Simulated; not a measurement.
# In10Ti4, r2SCAN: a self-consistent calculation at fixed positions

Program: an electronic-structure code (development build), plane waves with its own PAW datasets. The cell is strained, with displaced atoms. It was generated, and needn't be a real material.

## Input

Lengths are in Å, energies in eV and positions fractional. Keys for the starting density, mixing and convergence are left out.

```yaml
crystal:
  lattice:
    - [10.303714, 0.321032, 0.11448]
    - [0.321032, 9.922443, 0.061881]
    - [0.034306, 0.018544, 3.053388]
  atoms:
    - { symbol: In, position: [0.994622, 0.499074, 0.002524] }
    - { symbol: In, position: [0.485148, 0.011346, 0.999866] }
    - { symbol: Ti, position: [0.159409, 0.70928, 0.599655] }
    - { symbol: Ti, position: [0.312974, 0.185269, 0.483321] }
    - { symbol: Ti, position: [0.800857, 0.32751, 0.515066] }
    - { symbol: Ti, position: [0.704474, 0.813292, 0.498002] }
    - { symbol: In, position: [0.031783, 0.200947, 0.999713] }
    - { symbol: In, position: [0.804906, 0.067686, 0.957409] }
    - { symbol: In, position: [0.938065, 0.795683, 0.075095] }
    - { symbol: In, position: [0.213697, 0.943649, 0.925871] }
    - { symbol: In, position: [0.560365, 0.289237, 0.030726] }
    - { symbol: In, position: [0.281141, 0.450431, 0.993673] }
    - { symbol: In, position: [0.435643, 0.706811, 0.050213] }
    - { symbol: In, position: [0.71095, 0.590563, 0.986313] }
kpoints:
  mp_grid: { grid: [2, 2, 6], shift: [0.5, 0.0, 0.5] }
magnetization:
  spin_polarized: false
scf:
  occupations: { method: fermi_dirac }
  lower_state_search: "off"
hamiltonian:
  pseudopotentials: { kind: paw }
  xc: r2scan
basis:
  ecutwfc: 500
```

## Result

- Free energy: -66137.2441 eV per cell, -4724.0889 eV per atom (its zero depends on the PAW datasets)
- Energy extrapolated to zero smearing: -66137.0973 eV per cell
- Valence electrons: 178
- k-points at the start of the run: 12
- Spin: not polarised

Electrons near each atom are the smooth valence density's integral over a sphere (radii in Å: In 1.40, Ti 1.40). The spheres may overlap, only waves up to 11 Å⁻¹ are summed, and the values aren't ionic charges.

| Atom | Electrons |
|---|---|
| In 1 | 11.55 |
| In 2 | 11.58 |
| Ti 3 | 10.77 |
| Ti 4 | 10.68 |
| Ti 5 | 10.70 |
| Ti 6 | 10.79 |
| In 7 | 11.54 |
| In 8 | 11.55 |
| In 9 | 11.67 |
| In 10 | 11.60 |
| In 11 | 11.50 |
| In 12 | 11.50 |
| In 13 | 11.44 |
| In 14 | 11.64 |

Long-wave Fourier components of the smooth valence density, as its integral over the cell times exp(-iG·r), in electrons:

| h k l | d, Å | Re | Im |
|---|---|---|---|
| 1 0 0 | 10.286 | 4.42 | 2.31 |
| 0 1 0 | 9.907 | 2.25 | 2.09 |
| 1 1 0 | 7.372 | -6.41 | 0.05 |
| 1 -1 0 | 6.920 | -6.53 | -5.02 |
| 2 0 0 | 5.143 | -11.0 | 6.03 |
| 0 2 0 | 4.954 | -14.6 | -3.37 |
| 2 1 0 | 4.688 | 8.78 | 0.65 |
| 1 2 0 | 4.578 | -3.22 | -3.66 |
| 2 -1 0 | 4.451 | -7.31 | 7.18 |
| 1 -2 0 | 4.357 | 3.14 | -7.45 |
| 2 2 0 | 3.686 | -8.21 | -0.52 |
| 2 -2 0 | 3.460 | -11.2 | 8.91 |
| 3 0 0 | 3.429 | 0.83 | -3.81 |
| 3 1 0 | 3.305 | -12.8 | -2.50 |

This state isn't known to be the ground state.
